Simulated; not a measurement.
# LuO, PBE: a self-consistent calculation at fixed positions

Program: an electronic-structure code (development build), plane waves with its own PAW datasets. The cell is a known structure type with other elements put in, at an estimated volume. It was generated, and needn't be a real material.

## Input

Lengths are in Å, energies in eV and positions fractional. Keys for the starting density, mixing and convergence are left out.

```yaml
crystal:
  lattice:
    - [0.0, 2.403943, 2.403943]
    - [2.403943, 0.0, 2.403943]
    - [2.403943, 2.403943, 0.0]
  atoms:
    - { symbol: Lu, position: [0.0, 0.0, 0.0] }
    - { symbol: O, position: [0.5, 0.5, 0.5] }
kpoints:
  mp_grid: { grid: [6, 6, 6], shift: [0.0, 0.0, 0.0] }
magnetization:
  spin_polarized: false
scf:
  occupations: { method: fermi_dirac }
  lower_state_search: "off"
hamiltonian:
  pseudopotentials: { kind: paw }
  xc: pbe
basis:
  ecutwfc: 420
```

## Result

- Free energy: -15302.5976 eV per cell, -7651.2988 eV per atom (its zero depends on the PAW datasets)
- Energy extrapolated to zero smearing: -15302.5887 eV per cell
- Valence electrons: 31
- k-points at the start of the run: 16
- Spin: not polarised

Electrons near each atom are the smooth valence density's integral over a sphere (radii in Å: Lu 1.40, O 0.95). The spheres may overlap, only waves up to 11 Å⁻¹ are summed, and the values aren't ionic charges.

| Atom | Electrons |
|---|---|
| Lu 1 | 23.04 |
| O 2 | 5.65 |

Long-wave Fourier components of the smooth valence density, as the integral over the cell of the density times exp(-iG·r), in electrons:

| h k l | d, Å | Re | Im |
|---|---|---|---|
| 0 0 1 | 2.776 | 12.2 | 0.00 |
| 0 1 0 | 2.776 | 12.2 | 0.00 |
| 1 0 0 | 2.776 | 12.2 | 0.00 |
| 1 1 1 | 2.776 | 12.2 | 0.00 |
| 0 1 1 | 2.404 | 18.5 | 0.00 |
| 1 0 1 | 2.404 | 18.5 | 0.00 |
| 1 1 0 | 2.404 | 18.5 | 0.00 |
| 0 1 -1 | 1.700 | 12.6 | 0.00 |
| 1 0 -1 | 1.700 | 12.6 | 0.00 |
| 1 1 2 | 1.700 | 12.6 | 0.00 |
| 1 2 1 | 1.700 | 12.6 | 0.00 |
| 1 -1 0 | 1.700 | 12.6 | 0.00 |
| 2 1 1 | 1.700 | 12.6 | 0.00 |
| 0 1 2 | 1.450 | 6.43 | 0.00 |

This state isn't known to be the ground state.
